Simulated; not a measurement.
# GaNb4Se8, r2SCAN: a self-consistent calculation at fixed positions

Program: an electronic-structure code (development build), plane waves with its own PAW datasets. The cell is a slab in vacuum. It was generated, and needn't be a real material.

## Input

Lengths are in Å, energies in eV and positions fractional. Keys for the starting density, mixing and convergence are left out.

```yaml
crystal:
  lattice:
    - [7.64216, 0.0, 0.0]
    - [-3.711701, 6.343711, 0.0]
    - [0.0, 0.0, 21.79521156]
  atoms:
    - { symbol: Ga, position: [0.723014, 0.231717, 0.55941078] }
    - { symbol: Nb, position: [0.550687, 0.458078, 0.40195007] }
    - { symbol: Nb, position: [0.544702, 0.885527, 0.38999392] }
    - { symbol: Nb, position: [0.41452, 0.587763, 0.5138437] }
    - { symbol: Se, position: [0.121311, 0.417059, 0.60880317] }
    - { symbol: Se, position: [0.549978, 0.410358, 0.61000608] }
    - { symbol: Se, position: [0.56935, 0.868112, 0.60789294] }
    - { symbol: Se, position: [0.76352, 0.269104, 0.45569351] }
    - { symbol: Nb, position: [0.145618, 0.445109, 0.39033918] }
    - { symbol: Se, position: [0.255822, 0.719879, 0.46118626] }
    - { symbol: Se, position: [0.249685, 0.231378, 0.46181008] }
    - { symbol: Se, position: [0.075062, 0.90282, 0.60052951] }
    - { symbol: Se, position: [0.794664, 0.77686, 0.47030736] }
kpoints:
  mp_grid: { grid: [3, 3, 1], shift: [0.0, 0.0, 0.0] }
magnetization:
  spin_polarized: false
scf:
  occupations: { method: cold, width: 0.016 }
  lower_state_search: "off"
hamiltonian:
  pseudopotentials: { kind: paw }
  xc: r2scan
efield:
  axis: 3
  dipole_correction: true
basis:
  ecutwfc: 500
```

## Result

- Free energy: -65864.4775 eV per cell, -5066.4983 eV per atom (its zero depends on the PAW datasets)
- Energy extrapolated to zero smearing: -65864.4768 eV per cell
- Valence electrons: 193
- k-points at the start of the run: 5
- Spin: not polarised

Electrons near each atom are the smooth valence density's integral over a sphere (radii in Å: Ga 1.40, Nb 1.40, Se 1.40). The spheres may overlap, only waves up to 11 Å⁻¹ are summed, and the values aren't ionic charges.

| Atom | Electrons |
|---|---|
| Ga 1 | 11.95 |
| Nb 2 | 11.19 |
| Nb 3 | 11.07 |
| Nb 4 | 11.43 |
| Se 5 | 14.70 |
| Se 6 | 14.77 |
| Se 7 | 14.83 |
| Se 8 | 15.14 |
| Nb 9 | 11.26 |
| Se 10 | 15.64 |
| Se 11 | 15.21 |
| Se 12 | 14.52 |
| Se 13 | 14.96 |

Long-wave Fourier components of the smooth valence density, as its integral over the cell times exp(-iG·r), in electrons:

| h k l | d, Å | Re | Im |
|---|---|---|---|
| 0 0 1 | 21.795 | -166 | 6.82 |
| 0 0 2 | 10.898 | 98.8 | -7.19 |
| 0 0 3 | 7.265 | -21.8 | -2.39 |
| 1 0 0 | 6.596 | -24.8 | -3.11 |
| 1 -1 0 | 6.496 | 1.40 | 26.1 |
| 0 1 0 | 6.344 | -24.2 | -1.22 |
| 1 0 1 | 6.313 | 18.0 | 5.34 |
| 1 0 -1 | 6.313 | 22.6 | -1.49 |
| 1 -1 1 | 6.226 | 4.39 | -18.8 |
| 1 -1 -1 | 6.226 | -6.83 | -23.8 |
| 0 1 1 | 6.091 | 21.3 | 5.94 |
| 0 1 -1 | 6.091 | 19.3 | -3.75 |
| 1 0 2 | 5.643 | -5.08 | -4.06 |
| 1 0 -2 | 5.643 | -13.5 | 5.67 |

This state isn't known to be the ground state.
